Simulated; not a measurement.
# Te2Cu3O6Br2, PBE: a self-consistent calculation at fixed positions

Program: an electronic-structure code (development build), plane waves with its own PAW datasets. The cell matches entry 1535050 of the Crystallography Open Database, at 0.989 times its volume per atom.

## Input

Lengths are in Å, energies in eV and positions fractional. Keys for the starting density, mixing and convergence are left out.

```yaml
crystal:
  lattice:
    - [-8.168945, 0.0, 0.0]
    - [-1.387283, -3.1272, 4.429555]
    - [-1.387283, 3.1272, 4.429555]
  atoms:
    - { symbol: Te, position: [0.76057, 0.66206, 0.66206] }
    - { symbol: Te, position: [0.23943, 0.33794, 0.33794] }
    - { symbol: Cu, position: [0.64117, 0.08294, 0.08294] }
    - { symbol: Cu, position: [0.35883, 0.91706, 0.91706] }
    - { symbol: O, position: [0.6325, 0.3858, 0.779] }
    - { symbol: O, position: [0.3675, 0.221, 0.6142] }
    - { symbol: O, position: [0.3675, 0.6142, 0.221] }
    - { symbol: O, position: [0.6325, 0.779, 0.3858] }
    - { symbol: Cu, position: [0.5, 0.5, 0.5] }
    - { symbol: O, position: [0.3717, 0.1405, 0.1405] }
    - { symbol: O, position: [0.6283, 0.8595, 0.8595] }
    - { symbol: Br, position: [0.86042, 0.21243, 0.21243] }
    - { symbol: Br, position: [0.13958, 0.78757, 0.78757] }
kpoints:
  mp_grid: { grid: [3, 4, 4], shift: [0.0, 0.5, 0.5] }
magnetization:
  spin_polarized: false
scf:
  occupations: { method: fermi_dirac }
  lower_state_search: "off"
hamiltonian:
  pseudopotentials: { kind: paw }
  xc: pbe
basis:
  ecutwfc: 420
```

## Result

- Free energy: -42800.2195 eV per cell, -3292.3246 eV per atom (its zero depends on the PAW datasets)
- Energy extrapolated to zero smearing: -42800.1412 eV per cell
- Valence electrons: 139
- k-points at the start of the run: 16
- Spin: not polarised

Electrons near each atom are the smooth valence density's integral over a sphere (radii in Å: Te 1.40, Cu 1.40, O 0.95, Br 1.40). The spheres may overlap, only waves up to 11 Å⁻¹ are summed, and the values aren't ionic charges.

| Atom | Electrons |
|---|---|
| Te 1 | 14.76 |
| Te 2 | 14.76 |
| Cu 3 | 18.91 |
| Cu 4 | 18.91 |
| O 5 | 5.75 |
| O 6 | 5.75 |
| O 7 | 5.75 |
| O 8 | 5.75 |
| Cu 9 | 19.02 |
| O 10 | 5.75 |
| O 11 | 5.75 |
| Br 12 | 6.07 |
| Br 13 | 6.07 |

Long-wave Fourier components of the smooth valence density, as its integral over the cell times exp(-iG·r), in electrons:

| h k l | d, Å | Re | Im |
|---|---|---|---|
| 1 0 0 | 7.796 | -54.6 | 0.00 |
| 0 0 1 | 5.109 | 2.39 | 0.00 |
| 0 1 0 | 5.109 | 2.39 | 0.00 |
| 1 0 1 | 4.657 | -10.6 | 0.00 |
| 1 1 0 | 4.657 | -10.6 | 0.00 |
| 1 1 1 | 4.467 | 13.6 | 0.00 |
| 0 1 1 | 4.430 | 22.7 | 0.00 |
| 1 0 -1 | 3.971 | 6.86 | 0.00 |
| 1 -1 0 | 3.971 | 6.86 | 0.00 |
| 2 0 0 | 3.898 | -16.3 | 0.00 |
| 2 1 1 | 3.489 | -5.49 | 0.00 |
| 1 -1 -1 | 3.435 | -81.1 | 0.00 |
| 2 0 1 | 3.394 | -10.1 | 0.00 |
| 2 1 0 | 3.394 | -10.1 | 0.00 |

This state isn't known to be the ground state.
